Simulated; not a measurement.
# Ge4N4O2, a composed functional: a self-consistent calculation at fixed positions

Program: an electronic-structure code (development build), plane waves with its own PAW datasets. The cell is strained, with displaced atoms. It was generated, and needn't be a real material.

## Input

Lengths are in Å, energies in eV and positions fractional. Keys for the starting density, mixing and convergence are left out.

```yaml
crystal:
  lattice:
    - [4.682927, 2.900491, -0.011833]
    - [4.736822, -2.987765, 0.022101]
    - [-0.00563, 0.03013, -5.230691]
  atoms:
    - { symbol: Ge, position: [0.313556, 0.031441, 0.626488] }
    - { symbol: Ge, position: [0.675669, 0.929499, 0.164454] }
    - { symbol: Ge, position: [0.954351, 0.653775, 0.66325] }
    - { symbol: Ge, position: [0.042564, 0.275152, 0.159191] }
    - { symbol: "N", position: [0.286189, 0.083581, 0.286491] }
    - { symbol: "N", position: [0.64036, 0.978464, 0.851324] }
    - { symbol: "N", position: [0.975709, 0.588546, 0.292094] }
    - { symbol: "N", position: [0.033358, 0.377293, 0.80217] }
    - { symbol: O, position: [0.242665, 0.739806, 0.782523] }
    - { symbol: O, position: [0.721848, 0.255065, 0.256461] }
kpoints:
  mp_grid: { grid: [4, 4, 4], shift: [0.0, 0.0, 0.0] }
magnetization:
  spin_polarized: false
scf:
  occupations: { method: gaussian, width: 0.0911 }
  lower_state_search: "off"
hamiltonian:
  pseudopotentials: { kind: paw }
  xc: { exchange: rpw86, correlation: pbe }
basis:
  ecutwfc: 420
```

## Result

- Free energy: -19998.1633 eV per cell, -1999.8163 eV per atom (its zero depends on the PAW datasets)
- Energy extrapolated to zero smearing: -19998.1633 eV per cell
- Valence electrons: 88
- k-points at the start of the run: 36
- Spin: not polarised

Electrons near each atom are the smooth valence density's integral over a sphere (radii in Å: Ge 1.40, N 1.02, O 0.95). The spheres may overlap, only waves up to 11 Å⁻¹ are summed, and the values aren't ionic charges.

| Atom | Electrons |
|---|---|
| Ge 1 | 13.42 |
| Ge 2 | 13.91 |
| Ge 3 | 14.21 |
| Ge 4 | 15.30 |
| N 5 | 5.58 |
| N 6 | 5.02 |
| N 7 | 4.98 |
| N 8 | 5.20 |
| O 9 | 5.56 |
| O 10 | 5.61 |

Long-wave Fourier components of the smooth valence density, as the integral over the cell of the density times exp(-iG·r), in electrons:

| h k l | d, Å | Re | Im |
|---|---|---|---|
| 0 0 1 | 5.230 | 0.91 | -2.46 |
| 0 1 0 | 5.034 | 14.2 | -1.68 |
| 1 0 0 | 4.951 | 16.8 | -1.33 |
| 1 1 0 | 4.709 | -32.1 | -5.10 |
| 0 1 -1 | 3.647 | 19.5 | -1.39 |
| 1 0 1 | 3.611 | 14.3 | 10.6 |
| 0 1 1 | 3.607 | -16.8 | -9.97 |
| 1 0 -1 | 3.580 | -15.0 | 8.36 |
| 1 1 -1 | 3.503 | 4.47 | 1.90 |
| 1 1 1 | 3.496 | -1.87 | 2.17 |
| 1 -1 0 | 2.944 | -18.1 | -0.04 |
| 1 2 0 | 2.792 | -27.3 | -7.18 |
| 2 1 0 | 2.749 | -29.8 | -5.76 |
| 0 0 2 | 2.615 | -28.9 | -22.6 |

This state isn't known to be the ground state.
